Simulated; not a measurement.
# ClLuO4Bi2, a composed functional: a self-consistent calculation at fixed positions

Program: an electronic-structure code (development build), plane waves with its own PAW datasets. The cell is strained, with displaced atoms. It was generated, and needn't be a real material.

## Input

Lengths are in Å, energies in eV and positions fractional. Keys for the starting density, mixing and convergence are left out.

```yaml
crystal:
  lattice:
    - [3.91302, 9.0e-06, -0.001838]
    - [9.0e-06, 3.913706, -0.001744]
    - [-0.004257, -0.004041, 9.069184]
  atoms:
    - { symbol: Cl, position: [0.976587, 0.003419, 0.50176] }
    - { symbol: Lu, position: [0.99436, 0.00265, 0.996457] }
    - { symbol: O, position: [0.51224, 0.991819, 0.846193] }
    - { symbol: O, position: [0.018883, 0.502268, 0.853746] }
    - { symbol: O, position: [0.489858, 0.997114, 0.139855] }
    - { symbol: O, position: [0.006788, 0.488909, 0.153921] }
    - { symbol: Bi, position: [0.507322, 0.494483, 0.72111] }
    - { symbol: Bi, position: [0.521977, 0.503312, 0.280218] }
kpoints:
  mp_grid: { grid: [5, 5, 2], shift: [0.0, 0.0, 0.0] }
magnetization:
  spin_polarized: false
scf:
  occupations: { method: fermi_dirac, width: 0.0922 }
  lower_state_search: "off"
hamiltonian:
  pseudopotentials: { kind: paw }
  xc: { exchange: { rpw86: 0.82, b88: 0.18 }, correlation: pbe }
basis:
  ecutwfc: 420
```

## Result

- Free energy: -43134.2152 eV per cell, -5391.7769 eV per atom (its zero depends on the PAW datasets)
- Energy extrapolated to zero smearing: -43134.2151 eV per cell
- Valence electrons: 86
- k-points at the start of the run: 26
- Spin: not polarised

Electrons near each atom are the smooth valence density's integral over a sphere (radii in Å: Cl 1.28, Lu 1.40, O 0.95, Bi 1.40). The spheres may overlap, only waves up to 11 Å⁻¹ are summed, and the values aren't ionic charges.

| Atom | Electrons |
|---|---|
| Cl 1 | 6.18 |
| Lu 2 | 22.87 |
| O 3 | 5.68 |
| O 4 | 5.68 |
| O 5 | 5.65 |
| O 6 | 5.67 |
| Bi 7 | 12.66 |
| Bi 8 | 12.63 |

Long-wave Fourier components of the smooth valence density, as its integral over the cell times exp(-iG·r), in electrons:

| h k l | d, Å | Re | Im |
|---|---|---|---|
| 0 0 1 | 9.069 | 26.0 | 0.75 |
| 0 0 2 | 4.535 | -0.51 | 0.85 |
| 0 1 0 | 3.914 | 4.73 | -0.49 |
| 1 0 0 | 3.913 | 4.74 | 2.42 |
| 0 1 -1 | 3.595 | 18.1 | -1.00 |
| 1 0 -1 | 3.594 | 17.3 | -0.71 |
| 0 1 1 | 3.592 | 18.1 | 0.72 |
| 1 0 1 | 3.592 | 18.3 | -0.83 |
| 0 0 3 | 3.023 | 4.97 | 0.68 |
| 0 1 -2 | 2.964 | 35.9 | -0.45 |
| 1 0 -2 | 2.964 | 35.0 | -0.98 |
| 0 1 2 | 2.962 | 34.6 | -0.06 |
| 1 0 2 | 2.961 | 33.9 | 0.87 |
| 1 1 0 | 2.767 | 16.6 | -0.30 |

This state isn't known to be the ground state.
